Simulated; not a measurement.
# Cl4Nb2Se4, PBE: a self-consistent calculation at fixed positions

Program: an electronic-structure code (development build), plane waves with its own PAW datasets. The cell is a known structure type with other elements put in, then strained and with its atoms displaced. It was generated, and needn't be a real material.

## Input

Lengths are in Å, energies in eV and positions fractional. Keys for the starting density, mixing and convergence are left out.

```yaml
crystal:
  lattice:
    - [6.42735, 0.004715, 0.05227]
    - [3.20951, -5.671831, 0.020418]
    - [2.410313, -0.004633, -6.343418]
  atoms:
    - { symbol: Cl, position: [0.429421, 0.58805, 0.233936] }
    - { symbol: Cl, position: [0.987684, 0.589664, 0.758824] }
    - { symbol: Cl, position: [0.578834, 0.403048, 0.77369] }
    - { symbol: Cl, position: [0.011846, 0.425287, 0.228863] }
    - { symbol: Nb, position: [0.123706, 0.746619, 0.005355] }
    - { symbol: Nb, position: [0.868591, 0.26247, 0.997884] }
    - { symbol: Se, position: [0.86163, 0.001166, 0.319533] }
    - { symbol: Se, position: [0.156173, 7.8e-05, 0.675422] }
    - { symbol: Se, position: [0.649455, 0.002778, 0.148278] }
    - { symbol: Se, position: [0.350051, 0.004547, 0.847403] }
kpoints:
  mp_grid: { grid: [4, 3, 3], shift: [0.0, 0.5, 0.5] }
magnetization:
  spin_polarized: false
scf:
  occupations: { method: gaussian, width: 0.1374 }
  lower_state_search: "off"
hamiltonian:
  pseudopotentials: { kind: paw }
  xc: pbe
basis:
  ecutwfc: 420
```

## Result

- Free energy: -35306.2991 eV per cell, -3530.6299 eV per atom (its zero depends on the PAW datasets)
- Energy extrapolated to zero smearing: -35306.2991 eV per cell
- Valence electrons: 118
- k-points at the start of the run: 19
- Spin: not polarised

Electrons near each atom are the smooth valence density's integral over a sphere (radii in Å: Cl 1.28, Nb 1.40, Se 1.40). The spheres may overlap, only waves up to 11 Å⁻¹ are summed, and the values aren't ionic charges.

| Atom | Electrons |
|---|---|
| Cl 1 | 6.21 |
| Cl 2 | 6.20 |
| Cl 3 | 6.23 |
| Cl 4 | 6.22 |
| Nb 5 | 11.44 |
| Nb 6 | 11.44 |
| Se 7 | 15.51 |
| Se 8 | 15.60 |
| Se 9 | 15.45 |
| Se 10 | 15.58 |

Long-wave Fourier components of the smooth valence density, as its integral over the cell times exp(-iG·r), in electrons:

| h k l | d, Å | Re | Im |
|---|---|---|---|
| 0 0 1 | 6.363 | 28.8 | -0.17 |
| 0 1 0 | 5.674 | 35.6 | -0.53 |
| 1 0 0 | 5.327 | 15.8 | -0.33 |
| 1 1 0 | 5.318 | 15.3 | -0.22 |
| 1 0 1 | 4.888 | 28.3 | 0.14 |
| 1 1 1 | 4.887 | 29.0 | -0.78 |
| 0 1 1 | 4.239 | 2.37 | -0.20 |
| 0 1 -1 | 4.231 | 0.38 | -0.99 |
| 1 0 -1 | 3.580 | -31.6 | 2.29 |
| 1 1 -1 | 3.575 | -31.7 | 2.48 |
| 1 -1 0 | 3.207 | -12.7 | -2.10 |
| 1 2 0 | 3.201 | -11.9 | -0.52 |
| 1 1 2 | 3.198 | 8.06 | 1.01 |
| 1 0 2 | 3.196 | 6.82 | 0.15 |

This state isn't known to be the ground state.
